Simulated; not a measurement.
# SrMg2As2, LDA with spin-orbit coupling: a self-consistent calculation at fixed positions

Program: an electronic-structure code (development build), plane waves with its own PAW datasets. The cell is a known structure type with other elements put in, at an estimated volume. It was generated, and needn't be a real material.

## Input

Lengths are in Å, energies in eV and positions fractional. Keys for the starting density, mixing and convergence are left out.

```yaml
crystal:
  lattice:
    - [4.603084, 0.0, 0.0]
    - [-2.301542, 3.98639, 0.0]
    - [0.0, 0.0, 7.487421]
  atoms:
    - { symbol: Sr, position: [0.0, 0.0, 0.0] }
    - { symbol: Mg, position: [0.3333, 0.6667, 0.6315] }
    - { symbol: Mg, position: [0.6667, 0.3333, 0.3685] }
    - { symbol: As, position: [0.3333, 0.6667, 0.246] }
    - { symbol: As, position: [0.6667, 0.3333, 0.754] }
kpoints:
  mp_grid: { grid: [5, 5, 3], shift: [0.0, 0.0, 0.0] }
magnetization:
  noncollinear: true
  spin_orbit: true
scf:
  occupations: { method: fermi_dirac }
hamiltonian:
  pseudopotentials: { kind: paw_fr }
  xc: lda
basis:
  ecutwfc: 420
```

## Result

- Free energy: -16800.2941 eV per cell, -3360.0588 eV per atom (its zero depends on the PAW datasets)
- Energy extrapolated to zero smearing: -16800.2937 eV per cell
- Valence electrons: 60
- k-points at the start of the run: 24
- Spin: spinor wavefunctions, with every site's spin moment under 0.01 μB

Electrons near each atom are the smooth valence density's integral over a sphere (radii in Å: Sr 1.40, Mg 1.40, As 1.40). The spheres may overlap, only waves up to 11 Å⁻¹ are summed, and the values aren't ionic charges.

| Atom | Electrons |
|---|---|
| Sr 1 | 8.03 |
| Mg 2 | 8.82 |
| Mg 3 | 8.82 |
| As 4 | 14.05 |
| As 5 | 14.05 |

Long-wave Fourier components of the smooth valence density, as its integral over the cell times exp(-iG·r), in electrons:

| h k l | d, Å | Re | Im |
|---|---|---|---|
| 0 0 1 | 7.487 | -3.28 | 0.00 |
| 0 1 0 | 3.986 | -13.7 | 0.00 |
| 1 0 0 | 3.986 | -13.7 | 0.00 |
| 1 -1 0 | 3.986 | -13.7 | 0.00 |
| 0 0 2 | 3.744 | -18.5 | 0.00 |
| 0 1 1 | 3.519 | 20.0 | 0.00 |
| 0 1 -1 | 3.519 | 0.54 | 0.00 |
| 1 0 1 | 3.519 | 0.54 | 0.00 |
| 1 0 -1 | 3.519 | 20.0 | 0.00 |
| 1 -1 1 | 3.519 | 20.0 | 0.00 |
| 1 -1 -1 | 3.519 | 0.55 | 0.00 |
| 0 1 2 | 2.729 | 26.6 | 0.00 |
| 0 1 -2 | 2.729 | 1.55 | 0.00 |
| 1 0 2 | 2.729 | 1.55 | 0.00 |

This state isn't known to be the ground state.
